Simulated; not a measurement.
# K2FeCl6Na, PBEsol: a self-consistent calculation at fixed positions

Program: an electronic-structure code (development build), plane waves with its own PAW datasets. The cell is a known structure type with other elements put in, at an estimated volume. It was generated, and needn't be a real material.

## Input

Lengths are in Å, energies in eV and positions fractional. Keys for the starting density, mixing and convergence are left out.

```yaml
crystal:
  lattice:
    - [0.0, 5.01715172, 5.01715172]
    - [5.01715172, 0.0, 5.01715172]
    - [5.01715172, 5.01715172, 0.0]
  atoms:
    - { symbol: K, position: [0.75, 0.75, 0.75] }
    - { symbol: K, position: [0.25, 0.25, 0.25] }
    - { symbol: Fe, position: [0.5, 0.5, 0.5] }
    - { symbol: Cl, position: [0.26496, 0.73504, 0.73504] }
    - { symbol: Cl, position: [0.73504, 0.26496, 0.73504] }
    - { symbol: Cl, position: [0.73504, 0.26496, 0.26496] }
    - { symbol: Cl, position: [0.26496, 0.73504, 0.26496] }
    - { symbol: Cl, position: [0.73504, 0.73504, 0.26496] }
    - { symbol: Cl, position: [0.26496, 0.26496, 0.73504] }
    - { symbol: Na, position: [0.0, 0.0, 0.0] }
kpoints:
  mp_grid: { grid: [3, 3, 3], shift: [0.0, 0.0, 0.0] }
magnetization:
  spin_polarized: false
scf:
  occupations: { method: fermi_dirac, width: 0.0307 }
  lower_state_search: "off"
hamiltonian:
  pseudopotentials: { kind: paw }
  xc: pbesol
basis:
  ecutwfc: 420
```

## Result

- Free energy: -15334.8351 eV per cell, -1533.4835 eV per atom (its zero depends on the PAW datasets)
- Energy extrapolated to zero smearing: -15334.8051 eV per cell
- Valence electrons: 85
- k-points at the start of the run: 4
- Spin: not polarised

Electrons near each atom are the smooth valence density's integral over a sphere (radii in Å: K 1.40, Fe 1.40, Cl 1.28, Na 1.40). The spheres may overlap, only waves up to 11 Å⁻¹ are summed, and the values aren't ionic charges.

| Atom | Electrons |
|---|---|
| K 1 | 7.78 |
| K 2 | 7.78 |
| Fe 3 | 15.59 |
| Cl 4 | 6.19 |
| Cl 5 | 6.19 |
| Cl 6 | 6.19 |
| Cl 7 | 6.19 |
| Cl 8 | 6.19 |
| Cl 9 | 6.19 |
| Na 10 | 8.37 |

Long-wave Fourier components of the smooth valence density, as its integral over the cell times exp(-iG·r), in electrons:

| h k l | d, Å | Re | Im |
|---|---|---|---|
| 0 0 1 | 5.793 | -9.61 | 0.00 |
| 0 1 0 | 5.793 | -9.61 | 0.00 |
| 1 0 0 | 5.793 | -9.61 | 0.00 |
| 1 1 1 | 5.793 | -9.61 | 0.00 |
| 0 1 1 | 5.017 | 18.9 | 0.00 |
| 1 0 1 | 5.017 | 18.9 | 0.00 |
| 1 1 0 | 5.017 | 18.9 | 0.00 |
| 0 1 -1 | 3.548 | 22.4 | 0.00 |
| 1 0 -1 | 3.548 | 22.4 | 0.00 |
| 1 1 2 | 3.548 | 22.4 | 0.00 |
| 1 2 1 | 3.548 | 22.4 | 0.00 |
| 1 -1 0 | 3.548 | 22.4 | 0.00 |
| 2 1 1 | 3.548 | 22.4 | 0.00 |
| 0 1 2 | 3.026 | -4.06 | 0.00 |

This state isn't known to be the ground state.
